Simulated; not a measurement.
# Sn2As4Zn2, a composed functional: a self-consistent calculation at fixed positions

Program: an electronic-structure code (development build), plane waves with its own PAW datasets. The cell is a known structure type with other elements put in, at an estimated volume, with no exact symmetry. It was generated, and needn't be a real material.

## Input

Lengths are in Å, energies in eV and positions fractional. Keys for the starting density, mixing and convergence are left out.

```yaml
crystal:
  lattice:
    - [-0.10390544, 5.93160992, 0.09044319]
    - [5.84457919, -0.10390544, -0.07722167]
    - [2.94755954, 2.82341005, -5.9364658]
  atoms:
    - { symbol: Sn, position: [0.516057, 0.497073, 0.010541] }
    - { symbol: Sn, position: [0.240772, 0.768324, 0.507904] }
    - { symbol: As, position: [0.358997, 0.351127, 0.769154] }
    - { symbol: As, position: [0.623389, 0.096376, 0.277299] }
    - { symbol: As, position: [0.886473, 0.893284, 0.751975] }
    - { symbol: As, position: [0.07924, 0.624736, 0.265228] }
    - { symbol: Zn, position: [0.990369, 0.996493, 0.014437] }
    - { symbol: Zn, position: [0.743033, 0.242188, 0.510499] }
kpoints:
  mp_grid: { grid: [4, 4, 3], shift: [0.5, 0.0, 0.5] }
magnetization:
  spin_polarized: false
scf:
  occupations: { method: cold, width: 0.0136 }
  lower_state_search: "off"
hamiltonian:
  pseudopotentials: { kind: paw }
  xc: { exchange: pbe, correlation: lda }
basis:
  ecutwfc: 420
```

## Result

- Free energy: -38440.7132 eV per cell, -4805.0892 eV per atom (its zero depends on the PAW datasets)
- Energy extrapolated to zero smearing: -38440.7132 eV per cell
- Valence electrons: 112
- k-points at the start of the run: 24
- Spin: not polarised

Electrons near each atom are the smooth valence density's integral over a sphere (radii in Å: Sn 1.40, As 1.40, Zn 1.40). The spheres may overlap, only waves up to 11 Å⁻¹ are summed, and the values aren't ionic charges.

| Atom | Electrons |
|---|---|
| Sn 1 | 12.28 |
| Sn 2 | 12.43 |
| As 3 | 14.14 |
| As 4 | 14.29 |
| As 5 | 14.26 |
| As 6 | 14.12 |
| Zn 7 | 11.41 |
| Zn 8 | 11.35 |

Long-wave Fourier components of the smooth valence density, as its integral over the cell times exp(-iG·r), in electrons:

| h k l | d, Å | Re | Im |
|---|---|---|---|
| 0 0 1 | 5.940 | -1.82 | -0.29 |
| 1 0 0 | 5.368 | 3.11 | 2.22 |
| 0 1 1 | 5.295 | -0.12 | -0.49 |
| 1 0 1 | 5.241 | 2.88 | -0.23 |
| 0 1 0 | 5.189 | 4.89 | 0.18 |
| 1 -1 0 | 4.234 | 0.71 | -3.99 |
| 1 1 1 | 4.090 | 0.06 | 2.56 |
| 1 -1 -1 | 3.514 | 41.9 | -40.4 |
| 1 -1 1 | 3.385 | 38.8 | 41.0 |
| 1 1 0 | 3.373 | 29.9 | 42.7 |
| 1 1 2 | 3.364 | 32.6 | -47.5 |
| 1 0 -1 | 3.339 | -3.81 | 0.25 |
| 0 1 2 | 3.317 | 0.62 | -0.43 |
| 1 0 2 | 3.248 | -2.49 | -2.09 |

This state isn't known to be the ground state.
